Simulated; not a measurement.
# ScS, a composed functional: a self-consistent calculation at fixed positions

Program: an electronic-structure code (development build), plane waves with its own PAW datasets. The cell is a known structure type with other elements put in, at an estimated volume. It was generated, and needn't be a real material.

## Input

Lengths are in Å, energies in eV and positions fractional. Keys for the starting density, mixing and convergence are left out.

```yaml
crystal:
  lattice:
    - [0.0, 2.753595, 2.753595]
    - [2.753595, 0.0, 2.753595]
    - [2.753595, 2.753595, 0.0]
  atoms:
    - { symbol: Sc, position: [0.0, 0.0, 0.0] }
    - { symbol: S, position: [0.5, 0.5, 0.5] }
kpoints:
  mp_grid: { grid: [3, 3, 3], shift: [0, 0, 0] }
magnetization:
  spin_polarized: false
scf:
  occupations: { method: cold, width: 0.0621 }
hamiltonian:
  pseudopotentials: { kind: paw }
  xc:
    exchange: hjs_pbesol
    correlation: pbesol
    exx: { coeff: 0.268, omega: 0.211 }
basis:
  ecutwfc: 420
```

## Result

The hybrid ran on the mesh above. Its free energy and density were then corrected to a 6×6×6 mesh, by adding the change that a PBEsol run showed between the two meshes.

- Free energy: -3013.7887 eV per cell, -1506.8943 eV per atom (its zero depends on the PAW datasets)
- Valence electrons: 17
- k-points at the start of the run: 4
- Spin: not polarised

Electrons near each atom are the smooth valence density's integral over a sphere (radii in Å: Sc 1.40, S 1.32). The spheres may overlap, only waves up to 11 Å⁻¹ are summed, and the values aren't ionic charges.

| Atom | Electrons |
|---|---|
| Sc 1 | 9.35 |
| S 2 | 5.40 |

Long-wave Fourier components of the smooth valence density, as its integral over the cell times exp(-iG·r), in electrons:

| h k l | d, Å | Re | Im |
|---|---|---|---|
| 0 0 1 | 3.180 | 3.63 | 0.00 |
| 0 1 0 | 3.180 | 3.63 | 0.00 |
| 1 0 0 | 3.180 | 3.63 | 0.00 |
| 1 1 1 | 3.180 | 3.63 | 0.00 |
| 0 1 1 | 2.754 | 7.99 | 0.00 |
| 1 0 1 | 2.754 | 7.99 | 0.00 |
| 1 1 0 | 2.754 | 7.99 | 0.00 |
| 0 1 -1 | 1.947 | 4.59 | 0.00 |
| 1 0 -1 | 1.947 | 4.59 | 0.00 |
| 1 1 2 | 1.947 | 4.59 | 0.00 |
| 1 2 1 | 1.947 | 4.59 | 0.00 |
| 1 -1 0 | 1.947 | 4.59 | 0.00 |
| 2 1 1 | 1.947 | 4.59 | 0.00 |
| 0 1 2 | 1.661 | 2.86 | 0.00 |

A later search on this cell and these settings reached a state 14 meV per atom lower, so the state above isn't the ground state.
